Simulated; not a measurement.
# Dy2Si2Se7, r2SCAN: a self-consistent calculation at fixed positions

Program: an electronic-structure code (development build), plane waves with its own PAW datasets. The cell is a known structure type with other elements put in, at an estimated volume. It was generated, and needn't be a real material.

## Input

Lengths are in Å, energies in eV and positions fractional. Keys for the starting density, mixing and convergence are left out.

```yaml
crystal:
  lattice:
    - [4.204161, 5.483874, 0.0]
    - [4.204161, -5.483874, 0.0]
    - [1.173806, 0.0, -5.653164]
  atoms:
    - { symbol: Dy, position: [0.30621, 0.69379, 0.0] }
    - { symbol: Dy, position: [0.69379, 0.30621, 0.0] }
    - { symbol: Si, position: [0.21759, 0.21759, 0.5868] }
    - { symbol: Si, position: [0.78241, 0.78241, 0.4132] }
    - { symbol: Se, position: [0.0, 0.0, 0.5] }
    - { symbol: Se, position: [0.3794, 0.3794, 0.2847] }
    - { symbol: Se, position: [0.6206, 0.6206, 0.7153] }
    - { symbol: Se, position: [0.38491, 0.08649, 0.7774] }
    - { symbol: Se, position: [0.91351, 0.61509, 0.2226] }
    - { symbol: Se, position: [0.61509, 0.91351, 0.2226] }
    - { symbol: Se, position: [0.08649, 0.38491, 0.7774] }
kpoints:
  mp_grid: { grid: [3, 3, 3], shift: [0.5, 0.5, 0.0] }
magnetization:
  spin_polarized: false
scf:
  occupations: { method: fermi_dirac }
  lower_state_search: standard
hamiltonian:
  pseudopotentials: { kind: paw }
  xc: r2scan
basis:
  ecutwfc: 500
```

## Result

- Free energy: -60856.7727 eV per cell, -5532.4339 eV per atom (its zero depends on the PAW datasets)
- Energy extrapolated to zero smearing: -60856.5033 eV per cell
- Valence electrons: 160
- k-points at the start of the run: 10
- Spin: not polarised

Electrons near each atom are the smooth valence density's integral over a sphere (radii in Å: Dy 1.40, Si 1.40, Se 1.40). The spheres may overlap, only waves up to 11 Å⁻¹ are summed, and the values aren't ionic charges.

| Atom | Electrons |
|---|---|
| Dy 1 | 17.85 |
| Dy 2 | 17.85 |
| Si 3 | 5.50 |
| Si 4 | 5.50 |
| Se 5 | 15.73 |
| Se 6 | 15.51 |
| Se 7 | 15.51 |
| Se 8 | 15.50 |
| Se 9 | 15.50 |
| Se 10 | 15.50 |
| Se 11 | 15.50 |

Long-wave Fourier components of the smooth valence density, as its integral over the cell times exp(-iG·r), in electrons:

| h k l | d, Å | Re | Im |
|---|---|---|---|
| 0 1 0 | 6.584 | -14.5 | 0.00 |
| 1 0 0 | 6.584 | -14.5 | 0.00 |
| 0 0 1 | 5.653 | 18.7 | 0.00 |
| 1 -1 0 | 5.484 | 5.15 | 0.00 |
| 0 1 1 | 4.682 | -4.97 | 0.00 |
| 1 0 1 | 4.682 | -4.97 | 0.00 |
| 1 1 0 | 4.116 | -9.99 | 0.00 |
| 0 1 -1 | 3.981 | -33.4 | 0.00 |
| 1 0 -1 | 3.981 | -33.4 | 0.00 |
| 1 -1 1 | 3.936 | -46.1 | 0.00 |
| 1 -1 -1 | 3.936 | -46.1 | 0.00 |
| 1 1 1 | 3.705 | 43.6 | 0.00 |
| 1 -2 0 | 3.341 | 14.9 | 0.00 |
| 2 -1 0 | 3.341 | 14.9 | 0.00 |

This state isn't known to be the ground state.
